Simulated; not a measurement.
# Rh4Ti4Ru2Hf2, r2SCAN: a self-consistent calculation at fixed positions

Program: an electronic-structure code (development build), plane waves with its own PAW datasets. The cell is a stack of two films. It was generated, and needn't be a real material.

## Input

Lengths are in Å, energies in eV and positions fractional. Keys for the starting density, mixing and convergence are left out.

```yaml
crystal:
  lattice:
    - [3.102307, -0.106631, 0.065882]
    - [0.132391, -3.886047, -0.032953]
    - [0.351818, 0.141733, 16.431008]
  atoms:
    - { symbol: Rh, position: [0.49242, 0.13279, 0.073497] }
    - { symbol: Rh, position: [0.527348, 0.658931, 0.233455] }
    - { symbol: Rh, position: [0.494231, 0.22854, 0.379611] }
    - { symbol: Rh, position: [0.502024, 0.776753, 0.526161] }
    - { symbol: Ti, position: [0.975652, 0.615523, 0.072636] }
    - { symbol: Ti, position: [0.02527, 0.201646, 0.218472] }
    - { symbol: Ti, position: [0.995015, 0.741734, 0.375547] }
    - { symbol: Ti, position: [0.997934, 0.284051, 0.522721] }
    - { symbol: Ru, position: [0.324437, 0.476629, 0.759946] }
    - { symbol: Ru, position: [0.277195, 0.475759, 0.926767] }
    - { symbol: Hf, position: [0.787013, 0.980574, 0.675833] }
    - { symbol: Hf, position: [0.788383, 0.977545, 0.847912] }
kpoints:
  mp_grid: { grid: [6, 5, 2], shift: [0.0, 0.5, 0.5] }
magnetization:
  spin_polarized: false
scf:
  occupations: { method: gaussian, width: 0.0159 }
  lower_state_search: "off"
hamiltonian:
  pseudopotentials: { kind: paw }
  xc: r2scan
basis:
  ecutwfc: 500
```

## Result

- Free energy: -78930.1453 eV per cell, -6577.5121 eV per atom (its zero depends on the PAW datasets)
- Energy extrapolated to zero smearing: -78930.1447 eV per cell
- Valence electrons: 200
- k-points at the start of the run: 30
- Spin: not polarised

Electrons near each atom are the smooth valence density's integral over a sphere (radii in Å: Rh 1.40, Ti 1.40, Ru 1.40, Hf 1.40). The spheres may overlap, only waves up to 11 Å⁻¹ are summed, and the values aren't ionic charges.

| Atom | Electrons |
|---|---|
| Rh 1 | 16.49 |
| Rh 2 | 16.56 |
| Rh 3 | 16.54 |
| Rh 4 | 16.56 |
| Ti 5 | 11.19 |
| Ti 6 | 11.21 |
| Ti 7 | 11.20 |
| Ti 8 | 11.21 |
| Ru 9 | 15.28 |
| Ru 10 | 15.19 |
| Hf 11 | 24.06 |
| Hf 12 | 24.10 |

Long-wave Fourier components of the smooth valence density, as its integral over the cell times exp(-iG·r), in electrons:

| h k l | d, Å | Re | Im |
|---|---|---|---|
| 0 0 1 | 16.418 | -0.72 | 10.3 |
| 0 0 2 | 8.209 | -11.2 | 6.83 |
| 0 0 3 | 5.473 | -10.5 | -7.02 |
| 0 0 4 | 4.104 | -4.99 | -5.38 |
| 0 1 0 | 3.879 | 15.8 | 0.59 |
| 0 1 -1 | 3.791 | -3.52 | -25.6 |
| 0 1 1 | 3.759 | -12.5 | 13.7 |
| 0 1 -2 | 3.533 | -10.2 | 4.08 |
| 0 1 2 | 3.481 | -5.17 | -11.1 |
| 0 0 5 | 3.284 | -15.4 | -16.0 |
| 0 1 -3 | 3.194 | 13.7 | 0.19 |
| 0 1 3 | 3.136 | -10.0 | -9.09 |
| 1 0 0 | 3.095 | -12.2 | 17.1 |
| 1 0 1 | 3.066 | -13.2 | 1.88 |

This state isn't known to be the ground state.
